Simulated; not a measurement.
# NdS2Rb, r2SCAN with spin-orbit coupling: a self-consistent calculation at fixed positions

Program: an electronic-structure code (development build), plane waves with its own PAW datasets. The cell is strained, with displaced atoms. It was generated, and needn't be a real material.

## Input

Lengths are in Å, energies in eV and positions fractional. Keys for the starting density, mixing and convergence are left out.

```yaml
crystal:
  lattice:
    - [2.178396, 3.580384, -0.024624]
    - [-2.037958, 3.499302, -0.063666]
    - [-2.01373, 1.046652, 7.294231]
  atoms:
    - { symbol: Nd, position: [0.452197, 0.113058, 0.470634], spin: 3, spin_axis: [0.51977, 0.85429, -0.00588] }
    - { symbol: S, position: [0.146395, 0.534819, 0.718344] }
    - { symbol: S, position: [0.820388, 0.421062, 0.331476] }
    - { symbol: Rb, position: [0.012394, 0.978689, 0.036777] }
kpoints:
  mp_grid: { grid: [5, 5, 3], shift: [0.5, 0.5, 0.5] }
magnetization:
  noncollinear: true
  spin_orbit: true
scf:
  occupations: { method: fermi_dirac }
hamiltonian:
  pseudopotentials: { kind: paw_fr }
  xc: r2scan
basis:
  ecutwfc: 500
```

## Result

- Free energy: -12421.1351 eV per cell, -3105.2838 eV per atom (its zero depends on the PAW datasets)
- Energy extrapolated to zero smearing: -12421.1348 eV per cell
- Valence electrons: 35
- k-points at the start of the run: 75
- Spin: spinor wavefunctions
- Total spin moment of the cell: about (1.6, 2.5, 0.0) μB

Electrons near each atom are the smooth valence density's integral over a sphere (radii in Å: Nd 1.40, S 1.32, Rb 1.40). The spheres may overlap, only waves up to 11 Å⁻¹ are summed, and the values aren't ionic charges. The spin moments are the program's own, under a smooth weight round each atom that overlaps its neighbours', so an atom can show some of a neighbour's spin and they needn't add up to the total.

| Atom | Electrons | Spin moment (x, y, z), μB |
|---|---|---|
| Nd 1 | 11.65 | 1.48, 2.43, -0.02 |
| S 2 | 5.31 | -0.02, -0.04, 0.00 |
| S 3 | 5.66 | 0.00, 0.00, 0.00 |
| Rb 4 | 7.51 | 0.00, 0.00, 0.00 |

Long-wave Fourier components of the smooth valence density, as its integral over the cell times exp(-iG·r), in electrons:

| h k l | d, Å | Re | Im |
|---|---|---|---|
| 0 0 1 | 7.326 | -8.01 | -3.21 |
| 0 0 2 | 3.663 | 6.94 | 2.33 |
| 1 0 0 | 3.636 | 1.25 | -2.37 |
| 1 1 0 | 3.506 | -3.36 | 3.04 |
| 0 1 1 | 3.497 | -1.76 | 3.48 |
| 1 0 -1 | 3.489 | 6.08 | -0.03 |
| 0 1 0 | 3.415 | 4.39 | -5.19 |
| 1 1 1 | 3.342 | 6.43 | -2.98 |
| 1 0 1 | 3.065 | 13.5 | 1.58 |
| 1 1 -1 | 3.009 | 14.5 | -0.41 |
| 0 1 2 | 2.947 | 14.8 | -4.31 |
| 1 0 -2 | 2.818 | -1.72 | 2.16 |
| 0 1 -1 | 2.807 | 2.80 | 7.01 |
| 1 1 2 | 2.722 | 1.03 | -1.40 |

This state isn't known to be the ground state. An open f shell has many self-consistent states, and a run often ends in a higher one.
